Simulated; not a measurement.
# RbO2Pr, PBE: a self-consistent calculation at fixed positions

Program: an electronic-structure code (development build), plane waves with its own PAW datasets. The cell is a crystal's, with a point defect. It was generated, and needn't be a real material.

## Input

Lengths are in Å, energies in eV and positions fractional. Keys for the starting density, mixing and convergence are left out.

```yaml
crystal:
  lattice:
    - [1.938085, 3.263765, -0.128117]
    - [-1.939215, 3.264418, -0.106504]
    - [-0.036534, -2.407404, 6.130717]
  atoms:
    - { symbol: Rb, position: [0.99094, 0.022764, 0.021192] }
    - { symbol: O, position: [0.226056, 0.164446, 0.689466] }
    - { symbol: O, position: [0.773876, 0.790176, 0.316972] }
    - { symbol: Pr, position: [0.518621, 0.455553, 0.510491] }
kpoints:
  mp_grid: { grid: [6, 6, 3], shift: [0.0, 0.5, 0.5] }
magnetization:
  spin_polarized: false
scf:
  occupations: { method: fermi_dirac }
  lower_state_search: "off"
hamiltonian:
  pseudopotentials: { kind: paw }
  xc: pbe
basis:
  ecutwfc: 420
```

## Result

- Free energy: -11340.9459 eV per cell, -2835.2365 eV per atom (its zero depends on the PAW datasets)
- Energy extrapolated to zero smearing: -11340.7113 eV per cell
- Valence electrons: 34
- k-points at the start of the run: 54
- Spin: not polarised

Electrons near each atom are the smooth valence density's integral over a sphere (radii in Å: Rb 1.40, O 0.95, Pr 1.40). The spheres may overlap, only waves up to 11 Å⁻¹ are summed, and the values aren't ionic charges.

| Atom | Electrons |
|---|---|
| Rb 1 | 7.53 |
| O 2 | 5.60 |
| O 3 | 5.61 |
| Pr 4 | 10.46 |

Long-wave Fourier components of the smooth valence density, as its integral over the cell times exp(-iG·r), in electrons:

| h k l | d, Å | Re | Im |
|---|---|---|---|
| 0 0 1 | 6.040 | -7.58 | -0.19 |
| 0 1 0 | 3.262 | 2.26 | -1.86 |
| 1 1 -1 | 3.248 | -2.84 | -1.43 |
| 1 0 0 | 3.248 | -0.16 | 0.99 |
| 1 0 -1 | 3.175 | 1.26 | 0.34 |
| 0 1 -1 | 3.157 | 0.78 | 0.46 |
| 0 0 2 | 3.020 | 3.36 | -1.60 |
| 1 1 0 | 2.995 | 1.98 | -0.55 |
| 1 1 -2 | 2.743 | 16.6 | 3.62 |
| 0 1 1 | 2.650 | 13.8 | 0.75 |
| 1 0 1 | 2.624 | 15.0 | -1.23 |
| 1 0 -2 | 2.513 | 3.49 | 1.13 |
| 0 1 -2 | 2.488 | 2.25 | -0.75 |
| 1 1 1 | 2.338 | 4.86 | -0.23 |

This state isn't known to be the ground state.
